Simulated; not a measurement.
# Ca3Ta, PBE: a self-consistent calculation at fixed positions

Program: an electronic-structure code (development build), plane waves with its own PAW datasets. The cell is a known structure type with other elements put in, at an estimated volume. It was generated, and needn't be a real material.

## Input

Lengths are in Å, energies in eV and positions fractional. Keys for the starting density, mixing and convergence are left out.

```yaml
crystal:
  lattice:
    - [0.0, 4.279698, 0.0]
    - [4.279698, 0.0, 0.0]
    - [2.139849, 2.139849, -5.047559]
  atoms:
    - { symbol: Ca, position: [0.5, 0.5, 0.0] }
    - { symbol: Ta, position: [0.0, 0.0, 0.0] }
    - { symbol: Ca, position: [0.75, 0.25, 0.5] }
    - { symbol: Ca, position: [0.25, 0.75, 0.5] }
kpoints:
  mp_grid: { grid: [5, 5, 4], shift: [0.5, 0.5, 0.5] }
magnetization:
  spin_polarized: false
scf:
  occupations: { method: fermi_dirac }
  lower_state_search: "off"
hamiltonian:
  pseudopotentials: { kind: paw }
  xc: pbe
basis:
  ecutwfc: 420
```

## Result

- Free energy: -15378.4671 eV per cell, -3844.6168 eV per atom (its zero depends on the PAW datasets)
- Energy extrapolated to zero smearing: -15378.3639 eV per cell
- Valence electrons: 43
- k-points at the start of the run: 30
- Spin: not polarised

Electrons near each atom are the smooth valence density's integral over a sphere (radii in Å: Ca 1.40, Ta 1.40). The spheres may overlap, only waves up to 11 Å⁻¹ are summed, and the values aren't ionic charges.

| Atom | Electrons |
|---|---|
| Ca 1 | 8.77 |
| Ta 2 | 11.08 |
| Ca 3 | 8.71 |
| Ca 4 | 8.71 |

Long-wave Fourier components of the smooth valence density, as its integral over the cell times exp(-iG·r), in electrons:

| h k l | d, Å | Re | Im |
|---|---|---|---|
| 0 0 1 | 5.048 | 2.26 | 0.00 |
| 0 1 0 | 3.940 | 1.70 | 0.00 |
| 0 1 1 | 3.940 | 1.70 | 0.00 |
| 1 0 0 | 3.940 | 1.70 | 0.00 |
| 1 0 1 | 3.940 | 1.70 | 0.00 |
| 1 1 1 | 3.026 | 0.87 | 0.00 |
| 1 -1 0 | 3.026 | 0.87 | 0.00 |
| 0 1 2 | 2.645 | 0.37 | 0.00 |
| 0 1 -1 | 2.645 | 0.37 | 0.00 |
| 1 0 2 | 2.645 | 0.37 | 0.00 |
| 1 0 -1 | 2.645 | 0.37 | 0.00 |
| 1 1 0 | 2.595 | 20.1 | 0.00 |
| 1 1 2 | 2.595 | 20.1 | 0.00 |
| 1 -1 1 | 2.595 | 20.1 | 0.00 |

This state isn't known to be the ground state.
